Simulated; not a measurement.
# RhOs, ωPBEh: a self-consistent calculation at fixed positions

Program: an electronic-structure code (development build), plane waves with its own PAW datasets. The cell is a known structure type with other elements put in, then strained and with its atoms displaced. It was generated, and needn't be a real material.

## Input

Lengths are in Å, energies in eV and positions fractional. Keys for the starting density, mixing and convergence are left out.

```yaml
crystal:
  lattice:
    - [3.238196, 0.011546, 0.038182]
    - [0.011546, 3.163362, 0.006553]
    - [0.038182, 0.006553, 3.089084]
  atoms:
    - { symbol: Rh, position: [0.536665, 0.49436, 0.425663] }
    - { symbol: Os, position: [0.111468, 0.984667, 0.077469] }
kpoints:
  mp_grid: { grid: [4, 4, 4], shift: [0, 0, 0] }
magnetization:
  spin_polarized: false
scf:
  occupations: { method: fermi_dirac, width: 0.013 }
hamiltonian:
  pseudopotentials: { kind: paw }
  xc: wpbeh
basis:
  ecutwfc: 420
```

## Result

The hybrid ran on the mesh above. Its free energy and density were then corrected to a 6×6×6 mesh, by adding the change that a PBE run showed between the two meshes.

- Free energy: -17775.4887 eV per cell, -8887.7443 eV per atom (its zero depends on the PAW datasets)
- Valence electrons: 33
- k-points at the start of the run: 36
- Spin: not polarised

Electrons near each atom are the smooth valence density's integral over a sphere (radii in Å: Rh 1.40, Os 1.40). The spheres may overlap, only waves up to 11 Å⁻¹ are summed, and the values aren't ionic charges.

| Atom | Electrons |
|---|---|
| Rh 1 | 16.61 |
| Os 2 | 14.82 |

Long-wave Fourier components of the smooth valence density, as its integral over the cell times exp(-iG·r), in electrons:

| h k l | d, Å | Re | Im |
|---|---|---|---|
| 1 0 0 | 3.237 | -3.66 | -3.69 |
| 0 1 0 | 3.163 | -1.70 | 0.52 |
| 0 0 1 | 3.088 | -1.61 | -9.32 |
| 1 1 0 | 2.271 | 13.0 | -5.11 |
| 1 0 1 | 2.262 | 9.97 | -3.89 |
| 1 -1 0 | 2.255 | 12.0 | -6.52 |
| 0 1 1 | 2.214 | 12.3 | 1.42 |
| 1 0 -1 | 2.208 | 11.7 | -6.18 |
| 0 1 -1 | 2.205 | 11.9 | 0.08 |
| 1 1 1 | 1.847 | -3.59 | -5.40 |
| 1 -1 1 | 1.833 | -4.40 | -5.23 |
| 1 1 -1 | 1.812 | -0.31 | 2.96 |
| 1 -1 -1 | 1.809 | -0.24 | 2.46 |
| 2 0 0 | 1.619 | 4.59 | -5.13 |

This state isn't known to be the ground state.
